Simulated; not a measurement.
# Sc6RhTe2, a composed functional: a self-consistent calculation at fixed positions

Program: an electronic-structure code (development build), plane waves with its own PAW datasets. The cell is strained, with displaced atoms. It was generated, and needn't be a real material.

## Input

Lengths are in Å, energies in eV and positions fractional. Keys for the starting density, mixing and convergence are left out.

```yaml
crystal:
  lattice:
    - [3.990446, 6.856203, 0.076105]
    - [-3.907602, 6.808374, -0.02848]
    - [0.052007, 0.013673, 3.834963]
  atoms:
    - { symbol: Sc, position: [0.229893, 0.781472, 0.04049] }
    - { symbol: Sc, position: [0.751242, 0.994538, 0.002389] }
    - { symbol: Sc, position: [0.981302, 0.235707, 0.030556] }
    - { symbol: Sc, position: [0.615931, 0.39846, 0.441455] }
    - { symbol: Sc, position: [0.395752, 0.015634, 0.582688] }
    - { symbol: Sc, position: [0.988359, 0.571419, 0.455614] }
    - { symbol: Rh, position: [0.00114, 0.018063, 0.580703] }
    - { symbol: Te, position: [0.318113, 0.346433, 0.056522] }
    - { symbol: Te, position: [0.687943, 0.686262, 0.000596] }
kpoints:
  mp_grid: { grid: [3, 3, 5], shift: [0.5, 0.5, 0.0] }
magnetization:
  spin_polarized: false
scf:
  occupations: { method: gaussian, width: 0.2028 }
  lower_state_search: "off"
hamiltonian:
  pseudopotentials: { kind: paw }
  xc:
    exchange: { pbe: { weight: 1.0, kappa: 1.067, mu: 0.1777 } }
    correlation: pbesol
basis:
  ecutwfc: 420
```

## Result

- Free energy: -33072.7200 eV per cell, -3674.7467 eV per atom (its zero depends on the PAW datasets)
- Energy extrapolated to zero smearing: -33072.6108 eV per cell
- Valence electrons: 115
- k-points at the start of the run: 23
- Spin: not polarised

Electrons near each atom are the smooth valence density's integral over a sphere (radii in Å: Sc 1.40, Rh 1.40, Te 1.40). The spheres may overlap, only waves up to 11 Å⁻¹ are summed, and the values aren't ionic charges.

| Atom | Electrons |
|---|---|
| Sc 1 | 9.55 |
| Sc 2 | 9.61 |
| Sc 3 | 9.81 |
| Sc 4 | 9.44 |
| Sc 5 | 9.47 |
| Sc 6 | 9.60 |
| Rh 7 | 16.43 |
| Te 8 | 14.26 |
| Te 9 | 14.32 |

Long-wave Fourier components of the smooth valence density, as its integral over the cell times exp(-iG·r), in electrons:

| h k l | d, Å | Re | Im |
|---|---|---|---|
| 1 0 0 | 6.872 | 9.99 | 2.60 |
| 1 1 0 | 6.832 | 1.99 | -2.68 |
| 0 1 0 | 6.801 | 7.45 | -2.70 |
| 2 1 0 | 3.966 | 20.1 | -4.84 |
| 1 -1 0 | 3.948 | 17.7 | -0.45 |
| 1 2 0 | 3.925 | 20.6 | -8.31 |
| 0 0 1 | 3.834 | 12.0 | -2.27 |
| 2 0 0 | 3.436 | -0.01 | 1.23 |
| 2 2 0 | 3.416 | 14.9 | -5.63 |
| 0 2 0 | 3.401 | 7.41 | 1.36 |
| 1 0 1 | 3.387 | -8.41 | 3.71 |
| 0 1 -1 | 3.368 | -3.46 | -10.1 |
| 1 1 1 | 3.353 | -4.87 | 5.29 |
| 1 1 -1 | 3.334 | -14.3 | 1.35 |

This state isn't known to be the ground state.
